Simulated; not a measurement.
# Ni2Pr, r2SCAN: a self-consistent calculation at fixed positions

Program: an electronic-structure code (development build), plane waves with its own PAW datasets. The cell is a known structure type with other elements put in, then strained and with its atoms displaced. It was generated, and needn't be a real material.

## Input

Lengths are in Å, energies in eV and positions fractional. Keys for the starting density, mixing and convergence are left out.

```yaml
crystal:
  lattice:
    - [0.004848, 3.579825, 0.00111]
    - [3.579331, 0.004848, -0.001522]
    - [1.794005, 1.790941, -4.505112]
  atoms:
    - { symbol: Ni, position: [0.321747, 0.337756, 0.337547] }
    - { symbol: Ni, position: [0.673869, 0.677502, 0.651488] }
    - { symbol: Pr, position: [0.036708, 0.003008, 0.980562] }
kpoints:
  mp_grid: { grid: [5, 5, 4], shift: [0.5, 0.5, 0.5] }
magnetization:
  spin_polarized: false
scf:
  occupations: { method: fermi_dirac }
  lower_state_search: standard
hamiltonian:
  pseudopotentials: { kind: paw }
  xc: r2scan
basis:
  ecutwfc: 500
```

## Result

- Free energy: -18637.7542 eV per cell, -6212.5847 eV per atom (its zero depends on the PAW datasets)
- Energy extrapolated to zero smearing: -18637.5980 eV per cell
- Valence electrons: 49
- k-points at the start of the run: 50
- Spin: not polarised

Electrons near each atom are the smooth valence density's integral over a sphere (radii in Å: Ni 1.38, Pr 1.40). The spheres may overlap, only waves up to 11 Å⁻¹ are summed, and the values aren't ionic charges.

| Atom | Electrons |
|---|---|
| Ni 1 | 17.34 |
| Ni 2 | 17.37 |
| Pr 3 | 10.44 |

Long-wave Fourier components of the smooth valence density, as its integral over the cell times exp(-iG·r), in electrons:

| h k l | d, Å | Re | Im |
|---|---|---|---|
| 0 0 1 | 4.505 | -8.87 | 0.46 |
| 1 0 0 | 3.328 | -6.66 | -1.64 |
| 0 1 1 | 3.327 | -6.99 | 0.84 |
| 1 0 1 | 3.326 | -7.95 | -1.38 |
| 0 1 0 | 3.325 | -7.46 | 0.54 |
| 1 1 1 | 2.535 | 29.0 | -0.52 |
| 1 -1 0 | 2.528 | 28.8 | 0.66 |
| 0 1 2 | 2.302 | 26.5 | 1.24 |
| 1 0 -1 | 2.301 | 26.4 | -1.65 |
| 1 0 2 | 2.300 | 26.6 | 1.96 |
| 0 1 -1 | 2.300 | 26.5 | -2.38 |
| 0 0 2 | 2.252 | -5.90 | 0.18 |
| 1 1 2 | 2.209 | -8.93 | -0.43 |
| 1 1 0 | 2.209 | -9.72 | -0.35 |

This state isn't known to be the ground state.
